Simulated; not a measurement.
# Cl6Cu4Cs2, r2SCAN: a self-consistent calculation at fixed positions

Program: an electronic-structure code (development build), plane waves with its own PAW datasets. The cell is a crystal's, with a point defect. It was generated, and needn't be a real material.

## Input

Lengths are in Å, energies in eV and positions fractional. Keys for the starting density, mixing and convergence are left out.

```yaml
crystal:
  lattice:
    - [4.524076, 5.680523, -0.079873]
    - [4.602302, -5.743012, 0.025306]
    - [0.032257, 0.049668, -5.507438]
  atoms:
    - { symbol: Cl, position: [0.623931, 0.824445, 0.739554] }
    - { symbol: Cl, position: [0.345525, 0.192346, 0.220317] }
    - { symbol: Cl, position: [0.800374, 0.605712, 0.261934] }
    - { symbol: Cl, position: [0.185775, 0.410916, 0.772691] }
    - { symbol: Cl, position: [0.86476, 0.831111, 0.017871] }
    - { symbol: Cu, position: [0.138512, 0.170711, 0.503049] }
    - { symbol: Cu, position: [0.170199, 0.151203, 0.980793] }
    - { symbol: Cu, position: [0.836334, 0.851307, 0.515307] }
    - { symbol: Cs, position: [0.690242, 0.315741, 0.769902] }
    - { symbol: Cs, position: [0.296519, 0.702593, 0.270908] }
    - { symbol: Cu, position: [0.116942, 0.861984, 0.751179] }
    - { symbol: Cl, position: [0.876437, 0.094234, 0.293097] }
kpoints:
  mp_grid: { grid: [3, 3, 3], shift: [0.5, 0.0, 0.5] }
magnetization:
  spin_polarized: false
scf:
  occupations: { method: methfessel_paxton, width: 0.1359 }
  lower_state_search: "off"
hamiltonian:
  pseudopotentials: { kind: paw }
  xc: r2scan
total_charge: -2
basis:
  ecutwfc: 500
```

## Result

- Free energy: -44386.2645 eV per cell, -3698.8554 eV per atom (its zero depends on the PAW datasets)
- Energy extrapolated to zero smearing: -44386.2645 eV per cell
- Valence electrons: 138
- k-points at the start of the run: 14
- Spin: not polarised

Electrons near each atom are the smooth valence density's integral over a sphere (radii in Å: Cl 1.28, Cu 1.40, Cs 1.40). The spheres may overlap, only waves up to 11 Å⁻¹ are summed, and the values aren't ionic charges.

| Atom | Electrons |
|---|---|
| Cl 1 | 6.66 |
| Cl 2 | 6.88 |
| Cl 3 | 6.52 |
| Cl 4 | 6.38 |
| Cl 5 | 6.69 |
| Cu 6 | 18.98 |
| Cu 7 | 19.42 |
| Cu 8 | 19.42 |
| Cs 9 | 6.72 |
| Cs 10 | 6.72 |
| Cu 11 | 18.60 |
| Cl 12 | 6.51 |

Long-wave Fourier components of the smooth valence density, as its integral over the cell times exp(-iG·r), in electrons:

| h k l | d, Å | Re | Im |
|---|---|---|---|
| 0 1 0 | 7.178 | 39.7 | 0.46 |
| 1 0 0 | 7.082 | 43.2 | -17.9 |
| 1 -1 0 | 5.711 | 56.5 | -10.0 |
| 0 0 1 | 5.506 | -12.3 | 15.6 |
| 1 1 0 | 4.563 | -7.66 | -7.88 |
| 1 0 1 | 4.391 | -0.99 | -4.34 |
| 0 1 -1 | 4.373 | 1.44 | -18.5 |
| 0 1 1 | 4.365 | -15.4 | -1.21 |
| 1 0 -1 | 4.304 | -17.1 | -23.5 |
| 1 -1 1 | 4.001 | -2.18 | -9.39 |
| 1 -1 -1 | 3.928 | -19.7 | -10.1 |
| 0 2 0 | 3.589 | -30.1 | 3.27 |
| 2 0 0 | 3.541 | -31.4 | -23.0 |
| 1 1 1 | 3.534 | -0.82 | 1.20 |

This state isn't known to be the ground state.
